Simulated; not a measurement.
# Ti4O6, a composed functional: a self-consistent calculation at fixed positions

Program: an electronic-structure code (development build), plane waves with its own PAW datasets. The cell is strained, with displaced atoms. It was generated, and needn't be a real material.

## Input

Lengths are in Å, energies in eV and positions fractional. Keys for the starting density, mixing and convergence are left out.

```yaml
crystal:
  lattice:
    - [5.58866381, 0.00536583, 0.02668483]
    - [3.06219174, 4.67810537, -0.00585492]
    - [3.08018182, 1.63712862, 4.37904596]
  atoms:
    - { symbol: Ti, position: [0.10766753, 0.08900955, 0.10323268] }
    - { symbol: Ti, position: [0.41520566, 0.40736261, 0.37628418] }
    - { symbol: Ti, position: [0.90769158, 0.90704879, 0.89325077] }
    - { symbol: Ti, position: [0.60122668, 0.60121406, 0.60180025] }
    - { symbol: O, position: [0.69271432, 0.80557502, 0.25091201] }
    - { symbol: O, position: [0.24878793, 0.7101235, 0.79165367] }
    - { symbol: O, position: [0.79630483, 0.24826229, 0.70606849] }
    - { symbol: O, position: [0.30112531, 0.20413239, 0.74515951] }
    - { symbol: O, position: [0.74825672, 0.30427913, 0.2021975] }
    - { symbol: O, position: [0.18563195, 0.75931613, 0.30720952] }
kpoints:
  mp_grid: { grid: [3, 3, 3], shift: [0, 0, 0] }
magnetization:
  spin_polarized: false
scf:
  occupations: { method: fermi_dirac }
hamiltonian:
  pseudopotentials: { kind: paw }
  xc: { exchange: pbe, correlation: pbe, exx: { coeff: 0.236 } }
basis:
  ecutwfc: 420
```

## Result

The hybrid ran on the mesh above. Its free energy and density were then corrected to a 4×4×4 mesh, by adding the change that a PBE run showed between the two meshes.

- Free energy: -13393.3152 eV per cell, -1339.3315 eV per atom (its zero depends on the PAW datasets)
- Valence electrons: 84
- k-points at the start of the run: 14
- Spin: not polarised

Electrons near each atom are the smooth valence density's integral over a sphere (radii in Å: Ti 1.40, O 0.95). The spheres may overlap, only waves up to 11 Å⁻¹ are summed, and the values aren't ionic charges.

| Atom | Electrons |
|---|---|
| Ti 1 | 14.85 |
| Ti 2 | 14.79 |
| Ti 3 | 15.03 |
| Ti 4 | 14.76 |
| O 5 | 6.20 |
| O 6 | 6.35 |
| O 7 | 6.31 |
| O 8 | 6.14 |
| O 9 | 6.39 |
| O 10 | 6.33 |

Long-wave Fourier components of the smooth valence density, as its integral over the cell times exp(-iG·r), in electrons:

| h k l | d, Å | Re | Im |
|---|---|---|---|
| 1 1 1 | 4.678 | 0.51 | 0.08 |
| 0 1 0 | 4.386 | 1.03 | 0.60 |
| 0 0 1 | 4.371 | 0.03 | -0.57 |
| 1 0 0 | 4.353 | -0.40 | 0.19 |
| 1 0 1 | 3.868 | 19.1 | 0.35 |
| 1 1 0 | 3.841 | 21.9 | -0.61 |
| 0 1 1 | 3.830 | 19.2 | -0.26 |
| 1 1 2 | 2.792 | -30.7 | -0.01 |
| 1 2 1 | 2.789 | -29.1 | 1.01 |
| 2 1 1 | 2.786 | -29.2 | 0.82 |
| 0 1 -1 | 2.668 | 17.5 | -1.52 |
| 1 -1 0 | 2.656 | 17.5 | -1.87 |
| 1 0 -1 | 2.641 | 17.0 | -1.69 |
| 2 1 2 | 2.403 | -0.58 | 0.77 |

This state isn't known to be the ground state.
